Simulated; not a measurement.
# Bi2CaC2O8, a composed functional: a self-consistent calculation at fixed positions

Program: an electronic-structure code (development build), plane waves with its own PAW datasets. The cell matches entry 9004678 of the Crystallography Open Database, at 1.041 times its volume per atom.

## Input

Lengths are in Å, energies in eV and positions fractional. Keys for the starting density, mixing and convergence are left out.

```yaml
crystal:
  lattice:
    - [0.0, 3.824962, 0.0]
    - [3.823644, 0.0, 0.0]
    - [1.911822, 1.912481, -11.009104]
  atoms:
    - { symbol: Bi, position: [0.69085, 0.69085, 0.6183] }
    - { symbol: Bi, position: [0.30915, 0.30915, 0.3817] }
    - { symbol: Ca, position: [0.5, 0.5, 0.0] }
    - { symbol: C, position: [0.9107, 0.9107, 0.1786] }
    - { symbol: C, position: [0.0893, 0.0893, 0.8214] }
    - { symbol: O, position: [0.2558, 0.7558, 0.4884] }
    - { symbol: O, position: [0.7442, 0.2442, 0.5116] }
    - { symbol: O, position: [0.6449, 0.9379, 0.1242] }
    - { symbol: O, position: [0.2309, 0.9379, 0.1242] }
    - { symbol: O, position: [0.3551, 0.0621, 0.8758] }
    - { symbol: O, position: [0.7691, 0.0621, 0.8758] }
    - { symbol: O, position: [0.8498, 0.8498, 0.3004] }
    - { symbol: O, position: [0.1502, 0.1502, 0.6996] }
kpoints:
  mp_grid: { grid: [5, 5, 2], shift: [0.0, 0.0, 0.0] }
magnetization:
  spin_polarized: false
scf:
  occupations: { method: gaussian, width: 0.0157 }
  lower_state_search: "off"
hamiltonian:
  pseudopotentials: { kind: paw }
  xc: { exchange: rpbe, correlation: pbe }
basis:
  ecutwfc: 420
```

## Result

- Free energy: -31693.6847 eV per cell, -2437.9757 eV per atom (its zero depends on the PAW datasets)
- Energy extrapolated to zero smearing: -31693.6837 eV per cell
- Valence electrons: 96
- k-points at the start of the run: 26
- Spin: not polarised

Electrons near each atom are the smooth valence density's integral over a sphere (radii in Å: Bi 1.40, Ca 1.40, C 1.06, O 0.95). The spheres may overlap, only waves up to 11 Å⁻¹ are summed, and the values aren't ionic charges.

| Atom | Electrons |
|---|---|
| Bi 1 | 12.64 |
| Bi 2 | 12.64 |
| Ca 3 | 8.45 |
| C 4 | 5.94 |
| C 5 | 5.94 |
| O 6 | 5.68 |
| O 7 | 5.68 |
| O 8 | 6.09 |
| O 9 | 6.10 |
| O 10 | 6.09 |
| O 11 | 6.10 |
| O 12 | 5.87 |
| O 13 | 5.87 |

Long-wave Fourier components of the smooth valence density, as the integral over the cell of the density times exp(-iG·r), in electrons:

| h k l | d, Å | Re | Im |
|---|---|---|---|
| 0 0 1 | 11.009 | -6.82 | 0.00 |
| 0 0 2 | 5.505 | 8.32 | 0.00 |
| 1 0 0 | 3.768 | -8.67 | 0.00 |
| 1 0 1 | 3.768 | -8.67 | 0.00 |
| 0 1 0 | 3.767 | 15.7 | 0.00 |
| 0 1 1 | 3.767 | 15.7 | 0.00 |
| 0 0 3 | 3.670 | -2.02 | 0.00 |
| 1 0 2 | 3.392 | -0.87 | 0.00 |
| 1 0 -1 | 3.392 | -0.87 | 0.00 |
| 0 1 2 | 3.391 | 6.51 | 0.00 |
| 0 1 -1 | 3.391 | 6.51 | 0.00 |
| 1 0 3 | 2.888 | -23.4 | 0.00 |
| 1 0 -2 | 2.888 | -23.4 | 0.00 |
| 0 1 3 | 2.887 | -28.2 | 0.00 |

This state isn't known to be the ground state.
